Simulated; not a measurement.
# Al2Gd2, PBE +U: a self-consistent calculation at fixed positions

Program: an electronic-structure code (development build), plane waves with its own PAW datasets. The cell is a known structure type with other elements put in, at an estimated volume. It was generated, and needn't be a real material.

## Input

Lengths are in Å, energies in eV and positions fractional. Keys for the starting density, mixing and convergence are left out.

```yaml
crystal:
  lattice:
    - [3.70255212, 3.70255212, 0.0]
    - [0.0, 3.70255212, 3.70255212]
    - [3.70255212, 0.0, 3.70255212]
  atoms:
    - { symbol: Al, position: [0.0, 0.0, 0.0] }
    - { symbol: Al, position: [0.5, 0.5, 0.5] }
    - { symbol: Gd, position: [0.25, 0.25, 0.25], spin: 7.0 }
    - { symbol: Gd, position: [0.75, 0.75, 0.75], spin: -7.0 }
kpoints:
  mp_grid: { grid: [4, 4, 4], shift: [0.0, 0.0, 0.0] }
magnetization:
  spin_polarized: true
scf:
  occupations: { method: fermi_dirac }
hamiltonian:
  pseudopotentials: { kind: paw }
  xc: pbe
  hubbard:
    projectors: all-electron-ortho-atomic
    sites: [{ species: Gd, l: f, u_eff: 3.23 }]
basis:
  ecutwfc: 420
```

## Result

- Free energy: -19740.7039 eV per cell, -4935.1760 eV per atom (its zero depends on the PAW datasets)
- Energy extrapolated to zero smearing: -19740.6692 eV per cell
- Valence electrons: 42
- k-points at the start of the run: 8
- Spin: collinear
- Total spin moment of the cell: about 0.0 μB

Electrons near each atom are the smooth valence density's integral over a sphere (radii in Å: Al 1.40, Gd 1.40). The spheres may overlap, only waves up to 11 Å⁻¹ are summed, and the values aren't ionic charges. The spin moments are the program's own, from other spheres that don't overlap.

| Atom | Electrons | Spin moment, μB |
|---|---|---|
| Al 1 | 1.92 | 0.00 |
| Al 2 | 1.92 | 0.00 |
| Gd 3 | 15.69 | 7.13 |
| Gd 4 | 15.69 | -7.13 |

Long-wave Fourier components of the smooth valence density, as its integral over the cell times exp(-iG·r), in electrons:

| h k l | d, Å | Re | Im |
|---|---|---|---|
| 1 1 0 | 3.703 | -22.2 | 0.00 |
| 0 1 1 | 3.703 | -22.2 | 0.00 |
| 1 0 1 | 3.703 | -22.2 | 0.00 |
| 0 1 -1 | 2.618 | 18.5 | 0.00 |
| 1 0 -1 | 2.618 | 18.5 | 0.00 |
| 1 2 1 | 2.618 | 18.5 | 0.00 |
| 1 -1 0 | 2.618 | 18.5 | 0.00 |
| 2 1 1 | 2.618 | 18.5 | 0.00 |
| 1 1 2 | 2.618 | 18.5 | 0.00 |
| 0 2 0 | 2.138 | -14.7 | 0.00 |
| 2 0 0 | 2.138 | -14.7 | 0.00 |
| 0 0 2 | 2.138 | -14.7 | 0.00 |
| 2 2 2 | 2.138 | -14.7 | 0.00 |
| 2 2 0 | 1.851 | 11.3 | 0.00 |

This state isn't known to be the ground state.
